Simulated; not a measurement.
# Al2Fe2, PBE: a self-consistent calculation at fixed positions

Program: an electronic-structure code (development build), plane waves with its own PAW datasets. The cell is a crystal's, with a point defect. It was generated, and needn't be a real material.

## Input

Lengths are in Å, energies in eV and positions fractional. Keys for the starting density, mixing and convergence are left out.

```yaml
crystal:
  lattice:
    - [5.841119, -0.01897, -0.00678]
    - [-0.009485, 2.894599, -0.004976]
    - [-0.00339, -0.004976, 2.915651]
  atoms:
    - { symbol: Al, position: [0.255686, 0.495091, 0.479391] }
    - { symbol: Fe, position: [0.729092, 0.529368, 0.5265] }
    - { symbol: Fe, position: [0.983924, 0.979545, 0.984505] }
    - { symbol: Al, position: [0.493183, 0.985662, 0.013395] }
kpoints:
  mp_grid: { grid: [3, 6, 6], shift: [0.5, 0.0, 0.5] }
magnetization:
  spin_polarized: false
scf:
  occupations: { method: fermi_dirac }
  lower_state_search: "off"
hamiltonian:
  pseudopotentials: { kind: paw }
  xc: pbe
basis:
  ecutwfc: 420
```

## Result

- Free energy: -10035.4944 eV per cell, -2508.8736 eV per atom (its zero depends on the PAW datasets)
- Energy extrapolated to zero smearing: -10035.3778 eV per cell
- Valence electrons: 38
- k-points at the start of the run: 54
- Spin: not polarised

Electrons near each atom are the smooth valence density's integral over a sphere (radii in Å: Al 1.40, Fe 1.40). The spheres may overlap, only waves up to 11 Å⁻¹ are summed, and the values aren't ionic charges.

| Atom | Electrons |
|---|---|
| Al 1 | 2.63 |
| Fe 2 | 15.99 |
| Fe 3 | 15.82 |
| Al 4 | 2.79 |

Long-wave Fourier components of the smooth valence density, as its integral over the cell times exp(-iG·r), in electrons:

| h k l | d, Å | Re | Im |
|---|---|---|---|
| 1 0 0 | 5.841 | 10.5 | 13.8 |
| 2 0 0 | 2.921 | 0.18 | -0.68 |
| 0 0 1 | 2.916 | 0.10 | 2.87 |
| 0 1 0 | 2.894 | 0.09 | 3.57 |
| 1 0 -1 | 2.611 | 13.4 | -9.80 |
| 1 0 1 | 2.606 | 9.64 | -8.16 |
| 1 -1 0 | 2.600 | 13.5 | -9.97 |
| 1 1 0 | 2.587 | 9.38 | -7.86 |
| 2 0 -1 | 2.066 | 16.1 | 4.48 |
| 2 -1 0 | 2.063 | 16.0 | 4.35 |
| 2 0 1 | 2.061 | 16.5 | 3.36 |
| 0 1 -1 | 2.058 | 16.9 | 0.10 |
| 0 1 1 | 2.051 | 16.1 | -1.05 |
| 2 1 0 | 2.049 | 16.4 | 3.43 |

This state isn't known to be the ground state.
